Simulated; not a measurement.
# Pb6Y2, r2SCAN: a self-consistent calculation at fixed positions

Program: an electronic-structure code (development build), plane waves with its own PAW datasets. The cell is a slab in vacuum. It was generated, and needn't be a real material.

## Input

Lengths are in Å, energies in eV and positions fractional. Keys for the starting density, mixing and convergence are left out.

```yaml
crystal:
  lattice:
    - [4.96486, 0.0, 0.0]
    - [-0.036631, -7.005061, 0.0]
    - [0.0, 0.0, 15.887872]
  atoms:
    - { symbol: Pb, position: [0.522728, 0.8762, 0.157595] }
    - { symbol: Pb, position: [0.548192, 0.372949, 0.365684] }
    - { symbol: Pb, position: [0.508367, 0.349532, 0.15854] }
    - { symbol: Pb, position: [0.517301, 0.903025, 0.365407] }
    - { symbol: Pb, position: [0.034172, 0.637604, 0.050687] }
    - { symbol: Pb, position: [0.02147, 0.143512, 0.247581] }
    - { symbol: "Y", position: [0.030056, 0.125444, 0.060079] }
    - { symbol: "Y", position: [0.022877, 0.624769, 0.254776] }
kpoints:
  mp_grid: { grid: [4, 3, 1], shift: [0.5, 0.5, 0.0] }
magnetization:
  spin_polarized: false
scf:
  occupations: { method: fermi_dirac, width: 0.0859 }
  lower_state_search: "off"
hamiltonian:
  pseudopotentials: { kind: paw }
  xc: r2scan
basis:
  ecutwfc: 500
```

## Result

- Free energy: -79244.0586 eV per cell, -9905.5073 eV per atom (its zero depends on the PAW datasets)
- Energy extrapolated to zero smearing: -79243.9663 eV per cell
- Valence electrons: 106
- k-points at the start of the run: 6
- Spin: not polarised

Electrons near each atom are the smooth valence density's integral over a sphere (radii in Å: Pb 1.40, Y 1.40). The spheres may overlap, only waves up to 11 Å⁻¹ are summed, and the values aren't ionic charges.

| Atom | Electrons |
|---|---|
| Pb 1 | 12.07 |
| Pb 2 | 11.95 |
| Pb 3 | 12.08 |
| Pb 4 | 11.93 |
| Pb 5 | 11.99 |
| Pb 6 | 12.10 |
| Y 7 | 8.76 |
| Y 8 | 8.73 |

Long-wave Fourier components of the smooth valence density, as its integral over the cell times exp(-iG·r), in electrons:

| h k l | d, Å | Re | Im |
|---|---|---|---|
| 0 0 1 | 15.888 | 19.5 | -75.7 |
| 0 0 2 | 7.944 | -18.3 | -12.0 |
| 0 1 0 | 7.005 | 2.54 | -3.25 |
| 0 1 1 | 6.410 | -6.49 | -0.30 |
| 0 1 -1 | 6.410 | 3.58 | 6.50 |
| 0 0 3 | 5.296 | 6.25 | -13.7 |
| 0 1 2 | 5.254 | -2.64 | 6.19 |
| 0 1 -2 | 5.254 | -4.44 | 6.72 |
| 1 0 0 | 4.965 | -5.68 | 0.10 |
| 1 0 1 | 4.739 | 20.0 | 3.66 |
| 1 0 -1 | 4.739 | 17.7 | -14.0 |
| 0 1 3 | 4.224 | 0.70 | 3.78 |
| 0 1 -3 | 4.224 | -5.94 | 2.32 |
| 1 0 2 | 4.210 | 1.86 | -13.1 |

This state isn't known to be the ground state.
